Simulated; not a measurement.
# ReO6Sr2ZnF, BLYP: a self-consistent calculation at fixed positions

Program: an electronic-structure code (development build), plane waves with its own PAW datasets. The cell is a crystal's, with a point defect. It was generated, and needn't be a real material.

## Input

Lengths are in Å, energies in eV and positions fractional. Keys for the starting density, mixing and convergence are left out.

```yaml
crystal:
  lattice:
    - [-0.111862, 5.702636, -0.075214]
    - [5.830137, -0.111862, 0.009481]
    - [2.852335, 2.849354, -4.055344]
  atoms:
    - { symbol: Re, position: [0.489712, 0.505563, 0.994902] }
    - { symbol: O, position: [0.244302, 0.267132, 0.477429] }
    - { symbol: O, position: [0.731348, 0.756997, 0.52444] }
    - { symbol: O, position: [0.221089, 0.288791, 0.995985] }
    - { symbol: O, position: [0.292422, 0.758305, 0.001334] }
    - { symbol: O, position: [0.757434, 0.701523, 0.029946] }
    - { symbol: O, position: [0.704678, 0.23852, 0.991152] }
    - { symbol: Sr, position: [0.75048, 0.26208, 0.481505] }
    - { symbol: Sr, position: [0.245398, 0.758018, 0.506213] }
    - { symbol: Zn, position: [0.993464, 0.994461, 0.014754] }
    - { symbol: F, position: [0.077486, 0.284558, 0.649298] }
kpoints:
  mp_grid: { grid: [4, 4, 5], shift: [0.5, 0.5, 0.0] }
magnetization:
  spin_polarized: false
scf:
  occupations: { method: cold, width: 0.1824 }
  lower_state_search: "off"
hamiltonian:
  pseudopotentials: { kind: paw }
  xc: blyp
basis:
  ecutwfc: 420
```

## Result

- Free energy: -25553.0152 eV per cell, -2323.0014 eV per atom (its zero depends on the PAW datasets)
- Energy extrapolated to zero smearing: -25552.9982 eV per cell
- Valence electrons: 90
- k-points at the start of the run: 40
- Spin: not polarised

Electrons near each atom are the smooth valence density's integral over a sphere (radii in Å: Re 1.40, O 0.95, Sr 1.40, Zn 1.40, F 0.96). The spheres may overlap, only waves up to 11 Å⁻¹ are summed, and the values aren't ionic charges.

| Atom | Electrons |
|---|---|
| Re 1 | 14.57 |
| O 2 | 7.34 |
| O 3 | 5.76 |
| O 4 | 5.75 |
| O 5 | 5.74 |
| O 6 | 5.71 |
| O 7 | 5.72 |
| Sr 8 | 8.03 |
| Sr 9 | 8.02 |
| Zn 10 | 12.24 |
| F 11 | 8.07 |

Long-wave Fourier components of the smooth valence density, as its integral over the cell times exp(-iG·r), in electrons:

| h k l | d, Å | Re | Im |
|---|---|---|---|
| 0 1 0 | 4.724 | -5.29 | -5.09 |
| 0 1 1 | 4.713 | 1.39 | 1.91 |
| 1 0 1 | 4.709 | -3.22 | 4.12 |
| 1 0 0 | 4.592 | 2.27 | -2.83 |
| 1 -1 0 | 4.155 | 18.7 | 7.69 |
| 0 0 1 | 4.021 | 14.8 | 3.10 |
| 1 1 1 | 3.997 | 22.8 | 0.40 |
| 1 -1 1 | 2.921 | 10.7 | -2.29 |
| 0 2 1 | 2.913 | 17.8 | -7.84 |
| 1 -1 -1 | 2.860 | 18.9 | -2.25 |
| 1 1 2 | 2.859 | 12.6 | 5.58 |
| 2 0 1 | 2.849 | 19.0 | 6.94 |
| 1 1 0 | 2.811 | 12.0 | -4.09 |
| 1 -2 0 | 2.515 | -7.33 | -1.05 |

This state isn't known to be the ground state.
